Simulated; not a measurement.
# B6Bi2O12, PBE: a self-consistent calculation at fixed positions

Program: an electronic-structure code (development build), plane waves with its own PAW datasets. The cell is strained, with displaced atoms. It was generated, and needn't be a real material.

## Input

Lengths are in Å, energies in eV and positions fractional. Keys for the starting density, mixing and convergence are left out.

```yaml
crystal:
  lattice:
    - [2.002593, 2.560612, 5.973641]
    - [3.583797, -2.508058, 0.083418]
    - [1.679768, 5.104034, -5.890839]
  atoms:
    - { symbol: B, position: [0.089914, 0.888649, 0.591753] }
    - { symbol: B, position: [0.606102, 0.401863, 0.09462] }
    - { symbol: B, position: [0.001846, 0.513124, 0.306087] }
    - { symbol: B, position: [0.515368, 0.990152, 0.825829] }
    - { symbol: B, position: [0.06118, 0.459548, 0.75124] }
    - { symbol: B, position: [0.568049, 0.905609, 0.254974] }
    - { symbol: Bi, position: [0.99392, 0.999248, 0.010879] }
    - { symbol: Bi, position: [0.519892, 0.480691, 0.509084] }
    - { symbol: O, position: [0.466672, 0.241705, 0.93882] }
    - { symbol: O, position: [0.986444, 0.728265, 0.412338] }
    - { symbol: O, position: [0.06179, 0.232342, 0.639297] }
    - { symbol: O, position: [0.576547, 0.735738, 0.126031] }
    - { symbol: O, position: [0.157283, 0.393475, 0.309974] }
    - { symbol: O, position: [0.685115, 0.913866, 0.807177] }
    - { symbol: O, position: [0.020339, 0.432474, 0.909751] }
    - { symbol: O, position: [0.50485, 0.91699, 0.418036] }
    - { symbol: O, position: [0.04378, 0.792198, 0.749509] }
    - { symbol: O, position: [0.560935, 0.276807, 0.245223] }
    - { symbol: O, position: [0.326597, 0.880942, 0.637573] }
    - { symbol: O, position: [0.810246, 0.29496, 0.139376] }
kpoints:
  mp_grid: { grid: [3, 4, 3], shift: [0.0, 0.0, 0.5] }
magnetization:
  spin_polarized: false
scf:
  occupations: { method: methfessel_paxton, width: 0.0132 }
  lower_state_search: "off"
hamiltonian:
  pseudopotentials: { kind: paw }
  xc: pbe
basis:
  ecutwfc: 420
```

## Result

- Free energy: -32541.9013 eV per cell, -1627.0951 eV per atom (its zero depends on the PAW datasets)
- Energy extrapolated to zero smearing: -32541.9013 eV per cell
- Valence electrons: 120
- k-points at the start of the run: 19
- Spin: not polarised

Electrons near each atom are the smooth valence density's integral over a sphere (radii in Å: B 1.15, Bi 1.40, O 0.95). The spheres may overlap, only waves up to 11 Å⁻¹ are summed, and the values aren't ionic charges.

| Atom | Electrons |
|---|---|
| B 1 | 4.81 |
| B 2 | 5.67 |
| B 3 | 6.93 |
| B 4 | 5.32 |
| B 5 | 5.86 |
| B 6 | 5.32 |
| Bi 7 | 12.82 |
| Bi 8 | 12.64 |
| O 9 | 6.09 |
| O 10 | 6.27 |
| O 11 | 6.16 |
| O 12 | 6.22 |
| O 13 | 6.09 |
| O 14 | 6.02 |
| O 15 | 5.84 |
| O 16 | 5.78 |
| O 17 | 5.95 |
| O 18 | 5.85 |
| O 19 | 5.84 |
| O 20 | 5.99 |

Long-wave Fourier components of the smooth valence density, as the integral over the cell of the density times exp(-iG·r), in electrons:

| h k l | d, Å | Re | Im |
|---|---|---|---|
| 0 0 1 | 7.319 | 0.85 | -0.57 |
| 1 0 0 | 6.378 | 1.18 | 2.91 |
| 1 0 -1 | 5.927 | 3.56 | 1.40 |
| 0 1 0 | 4.277 | 2.37 | -2.23 |
| 1 0 1 | 4.151 | 19.4 | 21.0 |
| 0 1 -1 | 4.078 | 18.1 | -21.3 |
| 1 0 -2 | 3.788 | -4.98 | -2.01 |
| 1 1 -1 | 3.718 | 0.68 | 4.56 |
| 0 0 2 | 3.660 | 5.03 | 0.67 |
| 1 -1 0 | 3.607 | 1.44 | 0.38 |
| 1 1 0 | 3.499 | 1.94 | 2.21 |
| 0 1 1 | 3.399 | 2.52 | 0.54 |
| 2 0 -1 | 3.382 | 0.82 | 2.34 |
| 1 -1 -1 | 3.262 | 0.73 | 2.06 |

This state isn't known to be the ground state.
